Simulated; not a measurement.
# Gd2Ir4, r2SCAN: a self-consistent calculation at fixed positions

Program: an electronic-structure code (development build), plane waves with its own PAW datasets. The cell is strained, with displaced atoms. It was generated, and needn't be a real material.

## Input

Lengths are in Å, energies in eV and positions fractional. Keys for the starting density, mixing and convergence are left out.

```yaml
crystal:
  lattice:
    - [0.020315, 3.792431, 3.767663]
    - [3.869027, -0.013493, 3.80147]
    - [3.856028, 3.81324, -0.000494]
  atoms:
    - { symbol: Gd, position: [0.9861, 0.999115, 0.005236] }
    - { symbol: Gd, position: [0.254417, 0.258562, 0.236502] }
    - { symbol: Ir, position: [0.614096, 0.626618, 0.64021] }
    - { symbol: Ir, position: [0.107196, 0.642078, 0.621966] }
    - { symbol: Ir, position: [0.612032, 0.63131, 0.132352] }
    - { symbol: Ir, position: [0.610822, 0.125244, 0.627997] }
kpoints:
  mp_grid: { grid: [4, 4, 4], shift: [0.0, 0.0, 0.5] }
magnetization:
  spin_polarized: true
scf:
  occupations: { method: gaussian, width: 0.1125 }
hamiltonian:
  pseudopotentials: { kind: paw }
  xc: r2scan
basis:
  ecutwfc: 500
```

## Result

- Free energy: -66492.2214 eV per cell, -11082.0369 eV per atom (its zero depends on the PAW datasets)
- Energy extrapolated to zero smearing: -66492.2155 eV per cell
- Valence electrons: 104
- k-points at the start of the run: 32
- Spin: collinear
- Total spin moment of the cell: about 14.1 μB

Electrons near each atom are the smooth valence density's integral over a sphere (radii in Å: Gd 1.40, Ir 1.40). The spheres may overlap, only waves up to 11 Å⁻¹ are summed, and the values aren't ionic charges. The spin moments are the program's own, from other spheres that don't overlap.

| Atom | Electrons | Spin moment, μB |
|---|---|---|
| Gd 1 | 15.76 | 7.10 |
| Gd 2 | 15.76 | 7.09 |
| Ir 3 | 16.11 | -0.11 |
| Ir 4 | 16.11 | -0.10 |
| Ir 5 | 16.10 | -0.11 |
| Ir 6 | 16.10 | -0.11 |

Long-wave Fourier components of the smooth valence density, as its integral over the cell times exp(-iG·r), in electrons:

| h k l | d, Å | Re | Im |
|---|---|---|---|
| 0 1 0 | 4.429 | -4.35 | 6.62 |
| 0 0 1 | 4.409 | -3.50 | 5.17 |
| 1 1 1 | 4.408 | -4.01 | -5.46 |
| 1 0 0 | 4.377 | -6.69 | 5.06 |
| 0 1 1 | 3.852 | -1.07 | -0.66 |
| 1 0 1 | 3.809 | -1.49 | -0.12 |
| 1 1 0 | 3.785 | 0.09 | 2.15 |
| 1 2 1 | 2.712 | 18.7 | -1.19 |
| 1 1 2 | 2.711 | 18.7 | 3.58 |
| 1 -1 0 | 2.706 | 18.8 | 0.01 |
| 0 1 -1 | 2.697 | 18.4 | -1.51 |
| 1 0 -1 | 2.688 | 18.4 | 0.50 |
| 2 1 1 | 2.673 | 18.3 | 1.72 |
| 0 2 1 | 2.323 | 19.5 | 17.0 |

This state isn't known to be the ground state.
